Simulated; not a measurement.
# FeO3Ba, PBE +U: a self-consistent calculation at fixed positions

Program: an electronic-structure code (development build), plane waves with its own PAW datasets. The cell is strained, with displaced atoms. It was generated, and needn't be a real material.

## Input

Lengths are in Å, energies in eV and positions fractional. Keys for the starting density, mixing and convergence are left out.

```yaml
crystal:
  lattice:
    - [4.078056, -0.019238, -0.001268]
    - [-0.019238, 4.076614, 0.014]
    - [-0.001268, 0.014, 4.058142]
  atoms:
    - { symbol: Fe, position: [0.47667, 0.553153, 0.46284] }
    - { symbol: O, position: [0.527361, 0.45488, 0.980922] }
    - { symbol: O, position: [0.963553, 0.456888, 0.508328] }
    - { symbol: O, position: [0.526274, 0.031765, 0.467284] }
    - { symbol: Ba, position: [0.024262, 0.009075, 0.023693] }
kpoints:
  mp_grid: { grid: [5, 5, 5], shift: [0.0, 0.0, 0.5] }
magnetization:
  spin_polarized: true
scf:
  occupations: { method: fermi_dirac }
hamiltonian:
  pseudopotentials: { kind: paw }
  xc: pbe
  hubbard:
    projectors: all-electron-ortho-atomic
    sites: [{ species: Fe, l: d, u_eff: 3.93 }]
basis:
  ecutwfc: 420
```

## Result

- Free energy: -12131.1277 eV per cell, -2426.2255 eV per atom (its zero depends on the PAW datasets)
- Energy extrapolated to zero smearing: -12131.0959 eV per cell
- Valence electrons: 44
- k-points at the start of the run: 63
- Spin: collinear
- Total spin moment of the cell: about 4.1 μB

Electrons near each atom are the smooth valence density's integral over a sphere (radii in Å: Fe 1.40, O 0.95, Ba 1.40). The spheres may overlap, only waves up to 11 Å⁻¹ are summed, and the values aren't ionic charges. The spin moments are the program's own, from other spheres that don't overlap.

| Atom | Electrons | Spin moment, μB |
|---|---|---|
| Fe 1 | 15.56 | 3.59 |
| O 2 | 5.57 | 0.03 |
| O 3 | 5.57 | 0.01 |
| O 4 | 5.59 | 0.06 |
| Ba 5 | 7.43 | 0.00 |

Eigenvalues of the Hubbard occupation matrices (spin up; spin down):

- Fe 1 3d: 0.93 0.94 0.99 0.99 1.00; 0.13 0.15 0.17 0.28 0.30

Long-wave Fourier components of the smooth valence density, as the integral over the cell of the density times exp(-iG·r), in electrons:

| h k l | d, Å | Re | Im |
|---|---|---|---|
| 1 0 0 | 4.078 | -12.5 | 0.24 |
| 0 1 0 | 4.076 | -11.6 | 0.02 |
| 0 0 1 | 4.058 | -12.2 | -3.92 |
| 1 -1 0 | 2.897 | 8.04 | 2.87 |
| 0 1 1 | 2.886 | 9.81 | -2.56 |
| 1 0 -1 | 2.877 | 9.67 | -2.50 |
| 1 0 1 | 2.876 | 8.80 | 2.74 |
| 1 1 0 | 2.869 | 10.1 | -2.75 |
| 0 1 -1 | 2.866 | 8.08 | -3.18 |
| 1 -1 -1 | 2.364 | 3.03 | -4.86 |
| 1 -1 1 | 2.352 | 5.28 | -7.43 |
| 1 1 1 | 2.348 | 2.72 | 0.75 |
| 1 1 -1 | 2.338 | 3.01 | 3.72 |
| 2 0 0 | 2.039 | 17.7 | 1.51 |

This state isn't known to be the ground state.
